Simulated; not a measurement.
# Cl12Os3, PBE: a self-consistent calculation at fixed positions

Program: an electronic-structure code (development build), plane waves with its own PAW datasets. The cell is a slab in vacuum. It was generated, and needn't be a real material.

## Input

Lengths are in Å, energies in eV and positions fractional. Keys for the starting density, mixing and convergence are left out.

```yaml
crystal:
  lattice:
    - [3.507489, 0.0, 0.0]
    - [-0.165926, -5.691474, 0.0]
    - [0.0, 0.0, 24.780764]
  atoms:
    - { symbol: Cl, position: [0.522919, 0.808859, 0.009404] }
    - { symbol: Cl, position: [0.44448, 0.850574, 0.230746] }
    - { symbol: Cl, position: [0.362541, 0.898168, 0.452162] }
    - { symbol: Cl, position: [0.487735, 0.198615, 0.094385] }
    - { symbol: Cl, position: [0.433845, 0.250229, 0.31464] }
    - { symbol: Cl, position: [0.374526, 0.299038, 0.533358] }
    - { symbol: Os, position: [0.995639, 0.017308, 0.052964] }
    - { symbol: Os, position: [0.924235, 0.054924, 0.272822] }
    - { symbol: Os, position: [0.869748, 0.104273, 0.492829] }
    - { symbol: Cl, position: [0.964376, 0.741922, 0.11412] }
    - { symbol: Cl, position: [0.917225, 0.778463, 0.337019] }
    - { symbol: Cl, position: [0.863784, 0.827346, 0.55574] }
    - { symbol: Cl, position: [0.927665, 0.315393, 0.211436] }
    - { symbol: Cl, position: [0.88751, 0.383182, 0.43088] }
    - { symbol: Cl, position: [0.80769, 0.415308, 0.649711] }
kpoints:
  mp_grid: { grid: [5, 3, 1], shift: [0.0, 0.5, 0.0] }
magnetization:
  spin_polarized: false
scf:
  occupations: { method: fermi_dirac }
  lower_state_search: "off"
hamiltonian:
  pseudopotentials: { kind: paw }
  xc: pbe
basis:
  ecutwfc: 420
```

## Result

- Free energy: -47109.1660 eV per cell, -3140.6111 eV per atom (its zero depends on the PAW datasets)
- Energy extrapolated to zero smearing: -47108.8707 eV per cell
- Valence electrons: 132
- k-points at the start of the run: 8
- Spin: not polarised

Electrons near each atom are the smooth valence density's integral over a sphere (radii in Å: Cl 1.28, Os 1.40). The spheres may overlap, only waves up to 11 Å⁻¹ are summed, and the values aren't ionic charges.

| Atom | Electrons |
|---|---|
| Cl 1 | 6.31 |
| Cl 2 | 6.34 |
| Cl 3 | 6.33 |
| Cl 4 | 6.39 |
| Cl 5 | 6.35 |
| Cl 6 | 6.34 |
| Os 7 | 15.08 |
| Os 8 | 15.27 |
| Os 9 | 15.19 |
| Cl 10 | 6.30 |
| Cl 11 | 6.27 |
| Cl 12 | 6.23 |
| Cl 13 | 6.38 |
| Cl 14 | 6.29 |
| Cl 15 | 5.91 |

Long-wave Fourier components of the smooth valence density, as its integral over the cell times exp(-iG·r), in electrons:

| h k l | d, Å | Re | Im |
|---|---|---|---|
| 0 0 1 | 24.781 | -19.4 | -51.7 |
| 0 0 2 | 12.390 | 21.4 | -15.9 |
| 0 0 3 | 8.260 | -0.98 | -1.19 |
| 0 0 4 | 6.195 | 29.9 | -23.8 |
| 0 1 0 | 5.691 | 38.4 | -12.7 |
| 0 1 1 | 5.547 | 0.48 | -9.32 |
| 0 1 -1 | 5.547 | 8.43 | 36.6 |
| 0 1 2 | 5.172 | 12.0 | -0.27 |
| 0 1 -2 | 5.172 | 12.9 | 2.00 |
| 0 0 5 | 4.956 | -24.8 | -29.5 |
| 0 1 3 | 4.687 | 1.58 | 6.81 |
| 0 1 -3 | 4.687 | -3.77 | 9.49 |
| 0 1 4 | 4.191 | 28.4 | -29.2 |
| 0 1 -4 | 4.191 | 26.5 | 13.6 |

This state isn't known to be the ground state.
